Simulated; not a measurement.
# Ba2Ti2O6, r2SCAN: a self-consistent calculation at fixed positions

Program: an electronic-structure code (development build), plane waves with its own PAW datasets. The cell matches entry 9014645 of the Crystallography Open Database, at 1.019 times its volume per atom.

## Input

Lengths are in Å, energies in eV and positions fractional. Keys for the starting density, mixing and convergence are left out.

```yaml
crystal:
  lattice:
    - [-4.01087406, -2.85496139, 2.86326392]
    - [-4.01087406, 2.85496139, -2.86326392]
    - [0.0, 2.85496139, 2.86326392]
  atoms:
    - { symbol: Ba, position: [0.0, 0.0, 0.0] }
    - { symbol: Ba, position: [0.5, 0.5, 0.0] }
    - { symbol: Ti, position: [0.0062, 0.4938, 0.5124] }
    - { symbol: Ti, position: [0.5062, 0.9938, 0.5124] }
    - { symbol: O, position: [0.2437, 0.7563, 0.4874] }
    - { symbol: O, position: [0.7437, 0.2563, 0.4874] }
    - { symbol: O, position: [0.24592, 0.25408, 0.50524] }
    - { symbol: O, position: [0.74592, 0.75408, 0.50524] }
    - { symbol: O, position: [0.00262, 0.49738, 0.99184] }
    - { symbol: O, position: [0.50262, 0.99738, 0.99184] }
kpoints:
  mp_grid: { grid: [3, 3, 5], shift: [0.0, 0.0, 0.5] }
magnetization:
  spin_polarized: false
scf:
  occupations: { method: methfessel_paxton, width: 0.0273 }
hamiltonian:
  pseudopotentials: { kind: paw }
  xc: r2scan
basis:
  ecutwfc: 500
```

## Result

- Free energy: -20367.5495 eV per cell, -2036.7549 eV per atom (its zero depends on the PAW datasets)
- Energy extrapolated to zero smearing: -20367.5495 eV per cell
- Valence electrons: 80
- k-points at the start of the run: 16
- Spin: not polarised

Electrons near each atom are the smooth valence density's integral over a sphere (radii in Å: Ba 1.40, Ti 1.40, O 0.95). The spheres may overlap, only waves up to 11 Å⁻¹ are summed, and the values aren't ionic charges.

| Atom | Electrons |
|---|---|
| Ba 1 | 7.43 |
| Ba 2 | 7.43 |
| Ti 3 | 11.57 |
| Ti 4 | 11.57 |
| O 5 | 5.73 |
| O 6 | 5.73 |
| O 7 | 5.73 |
| O 8 | 5.73 |
| O 9 | 5.73 |
| O 10 | 5.73 |

Long-wave Fourier components of the smooth valence density, as its integral over the cell times exp(-iG·r), in electrons:

| h k l | d, Å | Re | Im |
|---|---|---|---|
| 0 0 1 | 4.043 | -17.0 | 1.43 |
| 1 -1 0 | 4.043 | -17.0 | 1.43 |
| 1 1 0 | 4.011 | -17.0 | 0.00 |
| 1 -1 1 | 2.863 | 10.9 | -1.13 |
| 1 -1 -1 | 2.855 | 11.2 | 0.00 |
| 0 2 0 | 2.848 | 11.0 | 2.54 |
| 1 1 1 | 2.848 | 11.0 | -2.54 |
| 1 1 -1 | 2.848 | 11.0 | 2.54 |
| 2 0 0 | 2.848 | 11.0 | -2.54 |
| 0 2 -1 | 2.330 | 14.5 | -3.26 |
| 2 0 1 | 2.330 | 14.5 | 3.26 |
| 0 2 1 | 2.326 | 14.3 | 0.00 |
| 2 0 -1 | 2.326 | 14.3 | 0.00 |
| 0 0 2 | 2.022 | 29.9 | -0.26 |

This state isn't known to be the ground state.
